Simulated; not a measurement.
# Pt3P, PBE: a self-consistent calculation at fixed positions

Program: an electronic-structure code (development build), plane waves with its own PAW datasets. The cell is a known structure type with other elements put in, at an estimated volume. It was generated, and needn't be a real material.

## Input

Lengths are in Å, energies in eV and positions fractional. Keys for the starting density, mixing and convergence are left out.

```yaml
crystal:
  lattice:
    - [3.96128, 0.0, 0.0]
    - [0.0, 3.96128, 0.0]
    - [0.0, 0.0, 3.96128]
  atoms:
    - { symbol: Pt, position: [0.0, 0.5, 0.5] }
    - { symbol: Pt, position: [0.5, 0.0, 0.5] }
    - { symbol: Pt, position: [0.5, 0.5, 0.0] }
    - { symbol: P, position: [0.0, 0.0, 0.0] }
kpoints:
  mp_grid: { grid: [5, 5, 5], shift: [0.5, 0.5, 0.5] }
magnetization:
  spin_polarized: false
scf:
  occupations: { method: gaussian, width: 0.0361 }
  lower_state_search: "off"
hamiltonian:
  pseudopotentials: { kind: paw }
  xc: pbe
basis:
  ecutwfc: 420
```

## Result

- Free energy: -38324.0561 eV per cell, -9581.0140 eV per atom (its zero depends on the PAW datasets)
- Energy extrapolated to zero smearing: -38324.0506 eV per cell
- Valence electrons: 59
- k-points at the start of the run: 10
- Spin: not polarised

Electrons near each atom are the smooth valence density's integral over a sphere (radii in Å: Pt 1.40, P 1.39). The spheres may overlap, only waves up to 11 Å⁻¹ are summed, and the values aren't ionic charges.

| Atom | Electrons |
|---|---|
| Pt 1 | 17.00 |
| Pt 2 | 17.00 |
| Pt 3 | 17.00 |
| P 4 | 4.30 |

Long-wave Fourier components of the smooth valence density, as its integral over the cell times exp(-iG·r), in electrons:

| h k l | d, Å | Re | Im |
|---|---|---|---|
| 0 0 1 | 3.961 | -10.7 | 0.00 |
| 0 1 0 | 3.961 | -10.7 | 0.00 |
| 1 0 0 | 3.961 | -10.7 | 0.00 |
| 0 1 1 | 2.801 | -8.74 | 0.00 |
| 0 1 -1 | 2.801 | -8.74 | 0.00 |
| 1 0 1 | 2.801 | -8.74 | 0.00 |
| 1 0 -1 | 2.801 | -8.74 | 0.00 |
| 1 1 0 | 2.801 | -8.74 | 0.00 |
| 1 -1 0 | 2.801 | -8.74 | 0.00 |
| 1 1 1 | 2.287 | 24.3 | 0.00 |
| 1 1 -1 | 2.287 | 24.3 | 0.00 |
| 1 -1 1 | 2.287 | 24.3 | 0.00 |
| 1 -1 -1 | 2.287 | 24.3 | 0.00 |
| 0 0 2 | 1.981 | 19.1 | 0.00 |

This state isn't known to be the ground state.
